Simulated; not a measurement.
# Tl2Al2F8, a composed functional: a self-consistent calculation at fixed positions

Program: an electronic-structure code (development build), plane waves with its own PAW datasets. The cell is strained, with displaced atoms. It was generated, and needn't be a real material.

## Input

Lengths are in Å, energies in eV and positions fractional. Keys for the starting density, mixing and convergence are left out.

```yaml
crystal:
  lattice:
    - [-0.025908, 4.918217, -0.055489]
    - [5.019198, -0.025908, -0.01862]
    - [2.519834, 2.515259, -6.530342]
  atoms:
    - { symbol: Tl, position: [0.703927, 0.279173, 0.517223] }
    - { symbol: Tl, position: [0.221875, 0.74973, 0.48031] }
    - { symbol: Al, position: [0.98352, 0.987168, 0.023081] }
    - { symbol: Al, position: [0.502216, 0.493177, 0.009404] }
    - { symbol: F, position: [0.211531, 0.25973, 0.016508] }
    - { symbol: F, position: [0.258753, 0.778928, 0.007568] }
    - { symbol: F, position: [0.749725, 0.693566, 0.025152] }
    - { symbol: F, position: [0.768388, 0.231214, 0.025677] }
    - { symbol: F, position: [0.148996, 0.181052, 0.703035] }
    - { symbol: F, position: [0.386703, 0.345092, 0.313022] }
    - { symbol: F, position: [0.862668, 0.852265, 0.271196] }
    - { symbol: F, position: [0.636612, 0.627815, 0.717474] }
kpoints:
  mp_grid: { grid: [4, 4, 3], shift: [0.5, 0.5, 0.0] }
magnetization:
  spin_polarized: false
scf:
  occupations: { method: fermi_dirac }
  lower_state_search: "off"
hamiltonian:
  pseudopotentials: { kind: paw }
  xc: { exchange: { rpw86: 0.85, pbe: 0.15 }, correlation: lyp }
basis:
  ecutwfc: 420
```

## Result

- Free energy: -30628.2557 eV per cell, -2552.3546 eV per atom (its zero depends on the PAW datasets)
- Energy extrapolated to zero smearing: -30628.2557 eV per cell
- Valence electrons: 88
- k-points at the start of the run: 24
- Spin: not polarised

Electrons near each atom are the smooth valence density's integral over a sphere (radii in Å: Tl 1.40, Al 1.40, F 0.96). The spheres may overlap, only waves up to 11 Å⁻¹ are summed, and the values aren't ionic charges.

| Atom | Electrons |
|---|---|
| Tl 1 | 11.16 |
| Tl 2 | 11.14 |
| Al 3 | 6.16 |
| Al 4 | 4.43 |
| F 5 | 6.85 |
| F 6 | 6.84 |
| F 7 | 6.88 |
| F 8 | 6.88 |
| F 9 | 6.69 |
| F 10 | 6.72 |
| F 11 | 6.84 |
| F 12 | 6.72 |

Long-wave Fourier components of the smooth valence density, as its integral over the cell times exp(-iG·r), in electrons:

| h k l | d, Å | Re | Im |
|---|---|---|---|
| 0 0 1 | 6.492 | 1.55 | -3.52 |
| 0 1 1 | 4.693 | 5.11 | -0.72 |
| 0 1 0 | 4.670 | -3.93 | -1.68 |
| 1 0 1 | 4.632 | 4.09 | 0.91 |
| 1 0 0 | 4.565 | -0.14 | 0.41 |
| 1 -1 0 | 3.531 | 9.28 | -5.71 |
| 1 1 1 | 3.494 | 8.84 | -8.20 |
| 0 1 2 | 3.290 | -4.60 | -1.40 |
| 1 0 2 | 3.285 | 6.91 | -4.44 |
| 0 1 -1 | 3.266 | -0.83 | 3.53 |
| 0 0 2 | 3.246 | 18.0 | -5.20 |
| 1 0 -1 | 3.214 | 3.05 | 2.38 |
| 1 -1 1 | 3.116 | 6.04 | 5.10 |
| 1 1 2 | 3.104 | 7.91 | -0.77 |

This state isn't known to be the ground state.
